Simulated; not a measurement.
# Ge3W2Cu, r2SCAN: a self-consistent calculation at fixed positions

Program: an electronic-structure code (development build), plane waves with its own PAW datasets. The cell is a known structure type with other elements put in, at an estimated volume. It was generated, and needn't be a real material.

## Input

Lengths are in Å, energies in eV and positions fractional. Keys for the starting density, mixing and convergence are left out.

```yaml
crystal:
  lattice:
    - [3.560541, 0.0, 0.0]
    - [0.0, 3.560541, 0.0]
    - [0.0, 0.0, 7.844206]
  atoms:
    - { symbol: Ge, position: [0.0, 0.5, 0.3835] }
    - { symbol: Ge, position: [0.5, 0.0, 0.6165] }
    - { symbol: W, position: [0.0, 0.5, 0.7315] }
    - { symbol: W, position: [0.5, 0.0, 0.2685] }
    - { symbol: Ge, position: [0.5, 0.5, 0.0] }
    - { symbol: Cu, position: [0.0, 0.0, 0.0] }
kpoints:
  mp_grid: { grid: [5, 5, 3], shift: [0.0, 0.0, 0.0] }
magnetization:
  spin_polarized: false
scf:
  occupations: { method: fermi_dirac }
  lower_state_search: "off"
hamiltonian:
  pseudopotentials: { kind: paw }
  xc: r2scan
basis:
  ecutwfc: 500
```

## Result

- Free energy: -40332.6343 eV per cell, -6722.1057 eV per atom (its zero depends on the PAW datasets)
- Energy extrapolated to zero smearing: -40332.5857 eV per cell
- Valence electrons: 89
- k-points at the start of the run: 12
- Spin: not polarised

Electrons near each atom are the smooth valence density's integral over a sphere (radii in Å: Ge 1.40, W 1.40, Cu 1.40). The spheres may overlap, only waves up to 11 Å⁻¹ are summed, and the values aren't ionic charges.

| Atom | Electrons |
|---|---|
| Ge 1 | 13.19 |
| Ge 2 | 13.19 |
| W 3 | 12.28 |
| W 4 | 12.28 |
| Ge 5 | 13.17 |
| Cu 6 | 18.81 |

Long-wave Fourier components of the smooth valence density, as its integral over the cell times exp(-iG·r), in electrons:

| h k l | d, Å | Re | Im |
|---|---|---|---|
| 0 0 1 | 7.844 | 8.86 | 0.00 |
| 0 0 2 | 3.922 | 11.2 | 0.00 |
| 0 1 0 | 3.561 | 5.05 | 0.00 |
| 1 0 0 | 3.561 | 5.05 | 0.00 |
| 0 1 1 | 3.242 | 4.98 | -2.27 |
| 0 1 -1 | 3.242 | 4.98 | 2.27 |
| 1 0 1 | 3.242 | 4.98 | 2.27 |
| 1 0 -1 | 3.242 | 4.98 | -2.27 |
| 0 1 2 | 2.636 | 4.71 | -14.9 |
| 0 1 -2 | 2.636 | 4.71 | 14.9 |
| 1 0 2 | 2.636 | 4.71 | 14.9 |
| 1 0 -2 | 2.636 | 4.71 | -14.9 |
| 0 0 3 | 2.615 | 37.0 | 0.00 |
| 1 1 0 | 2.518 | -6.92 | 0.00 |

This state isn't known to be the ground state.
